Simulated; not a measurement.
# SrB2O8Zr, PBE: a self-consistent calculation at fixed positions

Program: an electronic-structure code (development build), plane waves with its own PAW datasets. The cell is a known structure type with other elements put in, then strained and with its atoms displaced. It was generated, and needn't be a real material.

## Input

Lengths are in Å, energies in eV and positions fractional. Keys for the starting density, mixing and convergence are left out.

```yaml
crystal:
  lattice:
    - [4.726203, 0.124356, -0.018751]
    - [-2.255406, 4.25196, -0.011542]
    - [-0.028108, -0.036205, 7.280148]
  atoms:
    - { symbol: Sr, position: [0.046374, 0.004174, 0.994201] }
    - { symbol: B, position: [0.36814, 0.664873, 0.687127] }
    - { symbol: B, position: [0.623239, 0.320392, 0.277858] }
    - { symbol: O, position: [0.302495, 0.64904, 0.929741] }
    - { symbol: O, position: [0.638877, 0.354624, 0.066285] }
    - { symbol: Zr, position: [0.005558, 0.011572, 0.497208] }
    - { symbol: O, position: [0.120755, 0.315266, 0.680227] }
    - { symbol: O, position: [0.676036, 0.847737, 0.673314] }
    - { symbol: O, position: [0.175494, 0.837606, 0.661589] }
    - { symbol: O, position: [0.347462, 0.147312, 0.319982] }
    - { symbol: O, position: [0.855488, 0.667074, 0.335536] }
    - { symbol: O, position: [0.808636, 0.181861, 0.336394] }
kpoints:
  mp_grid: { grid: [4, 4, 3], shift: [0.5, 0.5, 0.0] }
magnetization:
  spin_polarized: false
scf:
  occupations: { method: fermi_dirac }
  lower_state_search: "off"
hamiltonian:
  pseudopotentials: { kind: paw }
  xc: pbe
basis:
  ecutwfc: 420
```

## Result

- Free energy: -12578.2043 eV per cell, -1048.1837 eV per atom (its zero depends on the PAW datasets)
- Energy extrapolated to zero smearing: -12578.0195 eV per cell
- Valence electrons: 76
- k-points at the start of the run: 24
- Spin: not polarised

Electrons near each atom are the smooth valence density's integral over a sphere (radii in Å: Sr 1.40, B 1.15, O 0.95, Zr 1.40). The spheres may overlap, only waves up to 11 Å⁻¹ are summed, and the values aren't ionic charges.

| Atom | Electrons |
|---|---|
| Sr 1 | 7.98 |
| B 2 | 4.64 |
| B 3 | 5.90 |
| O 4 | 5.39 |
| O 5 | 5.52 |
| Zr 6 | 12.00 |
| O 7 | 5.78 |
| O 8 | 5.98 |
| O 9 | 5.85 |
| O 10 | 6.06 |
| O 11 | 5.73 |
| O 12 | 5.88 |

Long-wave Fourier components of the smooth valence density, as its integral over the cell times exp(-iG·r), in electrons:

| h k l | d, Å | Re | Im |
|---|---|---|---|
| 0 0 1 | 7.280 | -9.32 | 0.22 |
| 0 1 0 | 4.310 | 13.0 | -1.28 |
| 1 0 0 | 4.233 | 12.5 | -1.93 |
| 1 -1 0 | 4.054 | 10.1 | -3.22 |
| 0 1 -1 | 3.724 | 3.25 | -0.85 |
| 0 1 1 | 3.693 | -22.3 | 0.33 |
| 1 0 -1 | 3.678 | -20.6 | -5.30 |
| 1 0 1 | 3.642 | 3.60 | -0.43 |
| 0 0 2 | 3.640 | 0.61 | 0.50 |
| 1 -1 -1 | 3.545 | 10.7 | -2.77 |
| 1 -1 1 | 3.539 | -20.9 | -1.27 |
| 0 1 -2 | 2.794 | 2.41 | 1.11 |
| 1 0 -2 | 2.776 | 7.43 | -2.59 |
| 0 1 2 | 2.768 | 6.14 | 0.49 |

This state isn't known to be the ground state.
